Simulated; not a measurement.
# CH2F, r2SCAN: a self-consistent calculation at fixed positions

Program: an electronic-structure code (development build), plane waves with its own PAW datasets. The system is an isolated atom, molecule or cluster in a periodic box.

## Input

Lengths are in Å, energies in eV and positions fractional. Keys for the starting density, mixing and convergence are left out.

```yaml
crystal:
  lattice:
    - [9.403828, 0.0, 0.0]
    - [0.0, 9.746619, 0.0]
    - [0.0, 0.0, 9.710277]
  atoms:
    - { symbol: C, position: [0.476546855, 0.488578982, 0.537778611], spin: 1.0 }
    - { symbol: H, position: [0.56436366, 0.414857375, 0.534761346] }
    - { symbol: H, position: [0.513626431, 0.585142625, 0.586981571] }
    - { symbol: F, position: [0.43563634, 0.512866187, 0.413018429] }
kpoints:
  mp_grid: { grid: [1, 1, 1], shift: [0.0, 0.0, 0.0] }
magnetization:
  spin_polarized: true
scf:
  occupations: { method: gaussian, width: 0.0255 }
hamiltonian:
  pseudopotentials: { kind: paw }
  xc: r2scan
basis:
  ecutwfc: 500
```

## Result

- Free energy: -1090.8429 eV per cell, -272.7107 eV per atom (its zero depends on the PAW datasets)
- Energy extrapolated to zero smearing: -1090.8429 eV per cell
- Valence electrons: 13
- k-points at the start of the run: 1
- Spin: collinear
- Total spin moment of the cell: about 1.0 μB

Electrons near each atom are the smooth valence density's integral over a sphere (radii in Å: C 1.06, H 0.66, F 0.96). The spheres may overlap, only waves up to 11 Å⁻¹ are summed, and the values aren't ionic charges. The spin moments are the program's own, from other spheres that don't overlap.

| Atom | Electrons | Spin moment, μB |
|---|---|---|
| C 1 | 4.76 | 0.18 |
| H 2 | 0.88 | 0.01 |
| H 3 | 0.86 | 0.01 |
| F 4 | 6.92 | 0.10 |

Long-wave Fourier components of the smooth valence density, as its integral over the cell times exp(-iG·r), in electrons:

| h k l | d, Å | Re | Im |
|---|---|---|---|
| 0 1 0 | 9.747 | -12.2 | 0.27 |
| 0 0 1 | 9.710 | -11.2 | -2.02 |
| 1 0 0 | 9.404 | -11.8 | -2.87 |
| 0 1 1 | 6.879 | 10.8 | 1.92 |
| 0 1 -1 | 6.879 | 10.3 | -2.22 |
| 1 1 0 | 6.768 | 11.4 | 2.56 |
| 1 -1 0 | 6.768 | 10.8 | 3.08 |
| 1 0 1 | 6.755 | 8.83 | 4.12 |
| 1 0 -1 | 6.755 | 11.5 | 0.65 |
| 1 1 1 | 5.552 | -8.73 | -4.09 |
| 1 1 -1 | 5.552 | -11.0 | -0.30 |
| 1 -1 1 | 5.552 | -7.82 | -4.18 |
| 1 -1 -1 | 5.552 | -10.8 | -0.81 |
| 0 2 0 | 4.873 | 10.2 | -0.56 |

This state isn't known to be the ground state.
